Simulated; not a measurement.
# Zn2Pd2, HSE06: a self-consistent calculation at fixed positions

Program: an electronic-structure code (development build), plane waves with its own PAW datasets. The cell is strained, with displaced atoms. It was generated, and needn't be a real material.

## Input

Lengths are in Å, energies in eV and positions fractional. Keys for the starting density, mixing and convergence are left out.

```yaml
crystal:
  lattice:
    - [4.034896, -0.047407, -0.080936]
    - [-0.047407, 4.114925, -0.039146]
    - [-0.066052, -0.031947, 3.335399]
  atoms:
    - { symbol: Zn, position: [0.989822, 0.498205, 0.486293] }
    - { symbol: Zn, position: [0.461728, 0.983223, 0.557958] }
    - { symbol: Pd, position: [0.065191, 0.96549, 0.972815] }
    - { symbol: Pd, position: [0.454018, 0.436976, 0.956096] }
kpoints:
  mp_grid: { grid: [3, 3, 4], shift: [0, 0, 0] }
magnetization:
  spin_polarized: false
scf:
  occupations: { method: fermi_dirac, width: 0.0308 }
hamiltonian:
  pseudopotentials: { kind: paw }
  xc: hse06
basis:
  ecutwfc: 420
```

## Result

The hybrid ran on the mesh above. Its free energy and density were then corrected to a 5×5×5 mesh, by adding the change that a PBE run showed between the two meshes.

- Free energy: -20589.4366 eV per cell, -5147.3592 eV per atom (its zero depends on the PAW datasets)
- Valence electrons: 60
- k-points at the start of the run: 19
- Spin: not polarised

Electrons near each atom are the smooth valence density's integral over a sphere (radii in Å: Zn 1.40, Pd 1.40). The spheres may overlap, only waves up to 11 Å⁻¹ are summed, and the values aren't ionic charges.

| Atom | Electrons |
|---|---|
| Zn 1 | 11.51 |
| Zn 2 | 11.94 |
| Pd 3 | 17.75 |
| Pd 4 | 17.66 |

Long-wave Fourier components of the smooth valence density, as its integral over the cell times exp(-iG·r), in electrons:

| h k l | d, Å | Re | Im |
|---|---|---|---|
| 0 1 0 | 4.114 | 0.71 | -1.51 |
| 1 0 0 | 4.032 | -0.33 | -11.3 |
| 0 0 1 | 3.333 | 7.40 | 8.06 |
| 1 -1 0 | 2.914 | 4.04 | -9.52 |
| 1 1 0 | 2.846 | 3.74 | 1.55 |
| 1 0 -1 | 2.621 | -3.11 | -1.20 |
| 0 1 -1 | 2.615 | 0.89 | -4.87 |
| 0 1 1 | 2.565 | 1.69 | 0.24 |
| 1 0 1 | 2.520 | 1.31 | -9.75 |
| 1 1 -1 | 2.211 | 27.9 | 4.79 |
| 1 -1 -1 | 2.210 | 26.8 | -6.19 |
| 1 -1 1 | 2.178 | 29.2 | -2.88 |
| 1 1 1 | 2.120 | 26.0 | 7.38 |
| 0 2 0 | 2.057 | 25.4 | 10.3 |

This state isn't known to be the ground state.
